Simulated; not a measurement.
# CoNiLi2S4, r2SCAN: a self-consistent calculation at fixed positions

Program: an electronic-structure code (development build), plane waves with its own PAW datasets. The cell is a known structure type with other elements put in, at an estimated volume. It was generated, and needn't be a real material.

## Input

Lengths are in Å, energies in eV and positions fractional. Keys for the starting density, mixing and convergence are left out.

```yaml
crystal:
  lattice:
    - [4.23705499, 4.30050508, 0.0]
    - [4.23705499, -4.30050508, 0.0]
    - [4.24353642, 0.0, -4.26879883]
  atoms:
    - { symbol: Co, position: [0.0054, 0.9946, 0.5] }
    - { symbol: Ni, position: [0.25505, 0.74495, 0.0] }
    - { symbol: Li, position: [0.7966, 0.2034, 0.0] }
    - { symbol: Li, position: [0.5373, 0.4627, 0.5] }
    - { symbol: S, position: [0.6156, 0.8502, 0.9741] }
    - { symbol: S, position: [0.1498, 0.3844, 0.0259] }
    - { symbol: S, position: [0.3335, 0.0803, 0.5618] }
    - { symbol: S, position: [0.9197, 0.6665, 0.4382] }
kpoints:
  mp_grid: { grid: [4, 4, 4], shift: [0.5, 0.5, 0.5] }
magnetization:
  spin_polarized: true
scf:
  occupations: { method: fermi_dirac }
hamiltonian:
  pseudopotentials: { kind: paw }
  xc: r2scan
basis:
  ecutwfc: 500
```

## Result

- Free energy: -15015.5321 eV per cell, -1876.9415 eV per atom (its zero depends on the PAW datasets)
- Energy extrapolated to zero smearing: -15015.4773 eV per cell
- Valence electrons: 65
- k-points at the start of the run: 20
- Spin: collinear
- Total spin moment of the cell: about -0.9 μB

Electrons near each atom are the smooth valence density's integral over a sphere (radii in Å: Co 1.39, Ni 1.38, Li 1.40, S 1.32). The spheres may overlap, only waves up to 11 Å⁻¹ are summed, and the values aren't ionic charges. The spin moments are the program's own, from other spheres that don't overlap.

| Atom | Electrons | Spin moment, μB |
|---|---|---|
| Co 1 | 16.51 | -2.28 |
| Ni 2 | 18.00 | 1.15 |
| Li 3 | 2.51 | 0.01 |
| Li 4 | 2.75 | -0.01 |
| S 5 | 5.38 | 0.04 |
| S 6 | 5.38 | 0.04 |
| S 7 | 5.38 | 0.04 |
| S 8 | 5.38 | 0.04 |

Long-wave Fourier components of the smooth valence density, as its integral over the cell times exp(-iG·r), in electrons:

| h k l | d, Å | Re | Im |
|---|---|---|---|
| 0 1 1 | 4.931 | -13.5 | 16.1 |
| 1 0 1 | 4.931 | -13.5 | -16.1 |
| 0 1 0 | 4.926 | 13.7 | 16.0 |
| 1 0 0 | 4.926 | 13.7 | -16.0 |
| 1 -1 0 | 4.301 | -0.27 | 0.18 |
| 0 0 1 | 4.269 | 1.51 | 0.00 |
| 1 1 1 | 4.237 | 1.47 | 0.00 |
| 1 -1 1 | 3.030 | -28.5 | 13.7 |
| 1 -1 -1 | 3.030 | -28.5 | 13.7 |
| 0 2 1 | 3.018 | -29.6 | 6.63 |
| 2 0 1 | 3.018 | -29.6 | -6.63 |
| 1 1 2 | 3.010 | 19.9 | 0.00 |
| 1 1 0 | 3.005 | 19.9 | 0.00 |
| 1 -2 -1 | 2.588 | -9.94 | 10.2 |

This state isn't known to be the ground state.
